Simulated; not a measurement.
# Sr2Cu2Rh2, r2SCANh: a self-consistent calculation at fixed positions

Program: an electronic-structure code (development build), plane waves with its own PAW datasets. The cell is a known structure type with other elements put in, then strained and with its atoms displaced. It was generated, and needn't be a real material.

## Input

Lengths are in Å, energies in eV and positions fractional. Keys for the starting density, mixing and convergence are left out.

```yaml
crystal:
  lattice:
    - [4.189517, 0.109247, 0.045047]
    - [-2.000148, 3.615693, 0.046791]
    - [0.082466, 0.146521, 7.928913]
  atoms:
    - { symbol: Sr, position: [0.019701, 0.011927, 0.99758] }
    - { symbol: Sr, position: [0.994408, 0.015085, 0.505287] }
    - { symbol: Cu, position: [0.347229, 0.661274, 0.764844] }
    - { symbol: Cu, position: [0.675523, 0.380012, 0.240987] }
    - { symbol: Rh, position: [0.321492, 0.672733, 0.240905] }
    - { symbol: Rh, position: [0.665969, 0.314311, 0.760401] }
kpoints:
  mp_grid: { grid: [3, 3, 1], shift: [0, 0, 0] }
magnetization:
  spin_polarized: false
scf:
  occupations: { method: fermi_dirac }
hamiltonian:
  pseudopotentials: { kind: paw }
  xc: r2scanh
basis:
  ecutwfc: 500
```

## Result

The hybrid ran on the mesh above. Its free energy and density were then corrected to a 5×5×3 mesh, by adding the change that an r2SCAN run showed between the two meshes.

- Free energy: -33200.1063 eV per cell, -5533.3510 eV per atom (its zero depends on the PAW datasets)
- Valence electrons: 92
- k-points at the start of the run: 5
- Spin: not polarised

Electrons near each atom are the smooth valence density's integral over a sphere (radii in Å: Sr 1.40, Cu 1.40, Rh 1.40). The spheres may overlap, only waves up to 11 Å⁻¹ are summed, and the values aren't ionic charges.

| Atom | Electrons |
|---|---|
| Sr 1 | 8.18 |
| Sr 2 | 8.11 |
| Cu 3 | 18.79 |
| Cu 4 | 18.79 |
| Rh 5 | 16.38 |
| Rh 6 | 16.40 |

Long-wave Fourier components of the smooth valence density, as its integral over the cell times exp(-iG·r), in electrons:

| h k l | d, Å | Re | Im |
|---|---|---|---|
| 0 0 1 | 7.923 | 4.69 | 0.36 |
| 0 0 2 | 3.962 | -45.6 | 1.17 |
| 1 0 0 | 3.717 | -16.5 | 0.17 |
| 0 1 0 | 3.665 | -19.2 | 1.16 |
| 1 -1 0 | 3.557 | -14.0 | -0.14 |
| 1 0 1 | 3.413 | 3.37 | -3.64 |
| 0 1 1 | 3.373 | -4.10 | 4.84 |
| 1 0 -1 | 3.320 | -7.33 | 1.27 |
| 0 1 -1 | 3.281 | 0.35 | -3.57 |
| 1 -1 -1 | 3.246 | 8.31 | 0.92 |
| 1 -1 1 | 3.243 | -11.5 | -1.93 |
| 1 0 2 | 2.761 | 33.2 | -2.21 |
| 0 1 2 | 2.741 | 33.0 | -2.84 |
| 1 0 -2 | 2.663 | 29.3 | -0.03 |

This state isn't known to be the ground state.
